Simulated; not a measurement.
# Cu4S6, a composed functional: a self-consistent calculation at fixed positions

Program: an electronic-structure code (development build), plane waves with its own PAW datasets. The cell is a known structure type with other elements put in, at an estimated volume. It was generated, and needn't be a real material.

## Input

Lengths are in Å, energies in eV and positions fractional. Keys for the starting density, mixing and convergence are left out.

```yaml
crystal:
  lattice:
    - [3.172327, 4.384563, 0.0]
    - [3.172327, -4.384563, 0.0]
    - [0.0, 0.0, -6.442376]
  atoms:
    - { symbol: Cu, position: [0.0982, 0.9018, 0.0481] }
    - { symbol: Cu, position: [0.9018, 0.0982, 0.5481] }
    - { symbol: S, position: [0.7883, 0.2117, 0.0] }
    - { symbol: S, position: [0.2117, 0.7883, 0.5] }
    - { symbol: S, position: [0.0736, 0.4014, 0.1727] }
    - { symbol: S, position: [0.9264, 0.5986, 0.6727] }
    - { symbol: S, position: [0.5986, 0.9264, 0.1727] }
    - { symbol: S, position: [0.4014, 0.0736, 0.6727] }
    - { symbol: Cu, position: [0.5777, 0.4223, 0.3295] }
    - { symbol: Cu, position: [0.4223, 0.5777, 0.8295] }
kpoints:
  mp_grid: { grid: [2, 2, 2], shift: [0, 0, 0] }
magnetization:
  spin_polarized: false
scf:
  occupations: { method: fermi_dirac, width: 0.0454 }
hamiltonian:
  pseudopotentials: { kind: paw }
  xc:
    exchange: hjs_pbesol
    correlation: pbesol
    exx: { coeff: 0.184, omega: 0.254 }
basis:
  ecutwfc: 420
```

## Result

The hybrid ran on the mesh above. Its free energy and density were then corrected to a 4×4×3 mesh, by adding the change that a PBEsol run showed between the two meshes.

- Free energy: -31710.8696 eV per cell, -3171.0870 eV per atom (its zero depends on the PAW datasets)
- Valence electrons: 112
- k-points at the start of the run: 6
- Spin: not polarised

Electrons near each atom are the smooth valence density's integral over a sphere (radii in Å: Cu 1.40, S 1.32). The spheres may overlap, only waves up to 11 Å⁻¹ are summed, and the values aren't ionic charges.

| Atom | Electrons |
|---|---|
| Cu 1 | 18.07 |
| Cu 2 | 18.07 |
| S 3 | 5.95 |
| S 4 | 5.95 |
| S 5 | 5.55 |
| S 6 | 5.55 |
| S 7 | 5.55 |
| S 8 | 5.55 |
| Cu 9 | 18.01 |
| Cu 10 | 18.01 |

Long-wave Fourier components of the smooth valence density, as its integral over the cell times exp(-iG·r), in electrons:

| h k l | d, Å | Re | Im |
|---|---|---|---|
| 0 1 0 | 5.140 | 0.56 | 0.00 |
| 1 0 0 | 5.140 | 0.56 | 0.00 |
| 1 -1 0 | 4.385 | 14.8 | 0.00 |
| 0 1 1 | 4.018 | -8.60 | 17.6 |
| 0 1 -1 | 4.018 | 8.60 | 17.6 |
| 1 0 1 | 4.018 | 8.60 | -17.6 |
| 1 0 -1 | 4.018 | -8.60 | -17.6 |
| 1 -1 1 | 3.625 | -21.2 | -7.21 |
| 1 -1 -1 | 3.625 | 21.2 | -7.21 |
| 0 0 2 | 3.221 | 7.67 | -1.30 |
| 1 1 0 | 3.172 | 54.1 | 0.00 |
| 0 1 2 | 2.729 | 32.7 | -33.9 |
| 0 1 -2 | 2.729 | 32.7 | 33.9 |
| 1 0 2 | 2.729 | 32.7 | -33.9 |

This state isn't known to be the ground state.
